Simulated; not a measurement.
# Rh4Ho2, LDA: a self-consistent calculation at fixed positions

Program: an electronic-structure code (development build), plane waves with its own PAW datasets. The cell is a crystal's, with a point defect. It was generated, and needn't be a real material.

## Input

Lengths are in Å, energies in eV and positions fractional. Keys for the starting density, mixing and convergence are left out.

```yaml
crystal:
  lattice:
    - [0.013651, 3.735172, 3.745241]
    - [3.653512, 0.070437, 3.688456]
    - [3.671734, 3.696607, 0.052216]
  atoms:
    - { symbol: Rh, position: [0.614764, 0.618178, 0.623376], spin: 1, spin_axis: [0.53216, 0.80093, 0.27442] }
    - { symbol: Rh, position: [0.129339, 0.620503, 0.613473], spin: 1, spin_axis: [-0.81762, -0.41425, 0.39988] }
    - { symbol: Ho, position: [0.616934, 0.62919, 0.126562], spin: 4, spin_axis: [0.53216, 0.80093, 0.27442] }
    - { symbol: Rh, position: [0.613011, 0.139146, 0.624797], spin: 1, spin_axis: [-0.81762, -0.41425, 0.39988] }
    - { symbol: Ho, position: [0.004054, 0.996588, 0.981234], spin: 4, spin_axis: [0.53216, 0.80093, 0.27442] }
    - { symbol: Rh, position: [0.247311, 0.253605, 0.246058], spin: 1, spin_axis: [-0.81762, -0.41425, 0.39988] }
kpoints:
  mp_grid: { grid: [4, 4, 4], shift: [0.5, 0.0, 0.5] }
magnetization:
  noncollinear: true
  spin_orbit: false
scf:
  occupations: { method: fermi_dirac }
hamiltonian:
  pseudopotentials: { kind: paw }
  xc: lda
basis:
  ecutwfc: 420
```

## Result

- Free energy: -47315.1408 eV per cell, -7885.8568 eV per atom (its zero depends on the PAW datasets)
- Energy extrapolated to zero smearing: -47314.7272 eV per cell
- Valence electrons: 110
- k-points at the start of the run: 32
- Spin: spinor wavefunctions
- Total spin moment of the cell: about (4.5, 6.8, 2.4) μB

Electrons near each atom are the smooth valence density's integral over a sphere (radii in Å: Rh 1.40, Ho 1.40). The spheres may overlap, only waves up to 11 Å⁻¹ are summed, and the values aren't ionic charges. The spin moments are the program's own, under a smooth weight round each atom that overlaps its neighbours', so an atom can show some of a neighbour's spin and they needn't add up to the total.

| Atom | Electrons | Spin moment (x, y, z), μB |
|---|---|---|
| Rh 1 | 16.53 | 0.12, 0.19, 0.07 |
| Rh 2 | 16.54 | 0.12, 0.19, 0.07 |
| Ho 3 | 19.59 | 1.91, 2.93, 1.04 |
| Rh 4 | 16.58 | 0.13, 0.20, 0.07 |
| Ho 5 | 19.02 | 1.87, 2.87, 1.02 |
| Rh 6 | 16.06 | 0.15, 0.23, 0.08 |

Long-wave Fourier components of the smooth valence density, as its integral over the cell times exp(-iG·r), in electrons:

| h k l | d, Å | Re | Im |
|---|---|---|---|
| 1 1 1 | 4.296 | -5.47 | -5.53 |
| 1 0 0 | 4.275 | -6.59 | 5.05 |
| 0 0 1 | 4.216 | -0.99 | 4.33 |
| 0 1 0 | 4.188 | -6.18 | 6.83 |
| 1 1 0 | 3.689 | 4.74 | -2.85 |
| 1 0 1 | 3.679 | 3.50 | 3.88 |
| 0 1 1 | 3.656 | 6.26 | 5.05 |
| 2 1 1 | 2.645 | 24.6 | 0.66 |
| 1 1 2 | 2.605 | 18.4 | 3.24 |
| 1 0 -1 | 2.599 | 18.6 | -0.44 |
| 1 2 1 | 2.595 | 24.1 | 1.85 |
| 1 -1 0 | 2.582 | 24.1 | -0.08 |
| 0 1 -1 | 2.568 | 18.4 | -0.70 |
| 2 2 1 | 2.241 | 20.9 | -14.4 |

This state isn't known to be the ground state. An open f shell has many self-consistent states, and a run often ends in a higher one.
